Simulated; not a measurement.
# Br2N2Hf2, r2SCAN: a self-consistent calculation at fixed positions

Program: an electronic-structure code (development build), plane waves with its own PAW datasets. The cell is strained, with displaced atoms. It was generated, and needn't be a real material.

## Input

Lengths are in Å, energies in eV and positions fractional. Keys for the starting density, mixing and convergence are left out.

```yaml
crystal:
  lattice:
    - [4.132963, 0.049463, 0.025418]
    - [0.042787, 3.601114, -0.024727]
    - [0.053373, -0.060025, 8.61919]
  atoms:
    - { symbol: Br, position: [0.228917, 0.243198, 0.345157] }
    - { symbol: Br, position: [0.755099, 0.748749, 0.660082] }
    - { symbol: "N", position: [0.251028, 0.258717, 0.960356] }
    - { symbol: "N", position: [0.736168, 0.738475, 0.038536] }
    - { symbol: Hf, position: [0.24709, 0.754529, 0.101567] }
    - { symbol: Hf, position: [0.735258, 0.257065, 0.90188] }
kpoints:
  mp_grid: { grid: [4, 5, 2], shift: [0.5, 0.0, 0.0] }
magnetization:
  spin_polarized: false
scf:
  occupations: { method: cold, width: 0.0528 }
  lower_state_search: "off"
hamiltonian:
  pseudopotentials: { kind: paw }
  xc: r2scan
basis:
  ecutwfc: 500
```

## Result

- Free energy: -37832.7536 eV per cell, -6305.4589 eV per atom (its zero depends on the PAW datasets)
- Energy extrapolated to zero smearing: -37832.7536 eV per cell
- Valence electrons: 76
- k-points at the start of the run: 20
- Spin: not polarised

Electrons near each atom are the smooth valence density's integral over a sphere (radii in Å: Br 1.40, N 1.02, Hf 1.40). The spheres may overlap, only waves up to 11 Å⁻¹ are summed, and the values aren't ionic charges.

| Atom | Electrons |
|---|---|
| Br 1 | 6.14 |
| Br 2 | 6.14 |
| N 3 | 5.09 |
| N 4 | 5.10 |
| Hf 5 | 24.15 |
| Hf 6 | 24.22 |

Long-wave Fourier components of the smooth valence density, as its integral over the cell times exp(-iG·r), in electrons:

| h k l | d, Å | Re | Im |
|---|---|---|---|
| 0 0 1 | 8.618 | 41.9 | -0.27 |
| 0 0 2 | 4.309 | 16.9 | -0.10 |
| 1 0 0 | 4.132 | -1.21 | -0.05 |
| 1 0 1 | 3.744 | -29.4 | -1.24 |
| 1 0 -1 | 3.708 | 25.4 | 1.76 |
| 0 1 0 | 3.600 | -0.68 | 0.01 |
| 0 1 -1 | 3.339 | -18.4 | 0.78 |
| 0 1 1 | 3.305 | 16.8 | -1.05 |
| 1 0 2 | 3.001 | -25.4 | -0.89 |
| 1 0 -2 | 2.964 | 23.4 | 1.94 |
| 0 0 3 | 2.873 | 0.13 | 0.13 |
| 0 1 -2 | 2.782 | -39.5 | 0.19 |
| 1 1 0 | 2.747 | 21.3 | -0.07 |
| 0 1 2 | 2.744 | 37.9 | -1.78 |

This state isn't known to be the ground state.
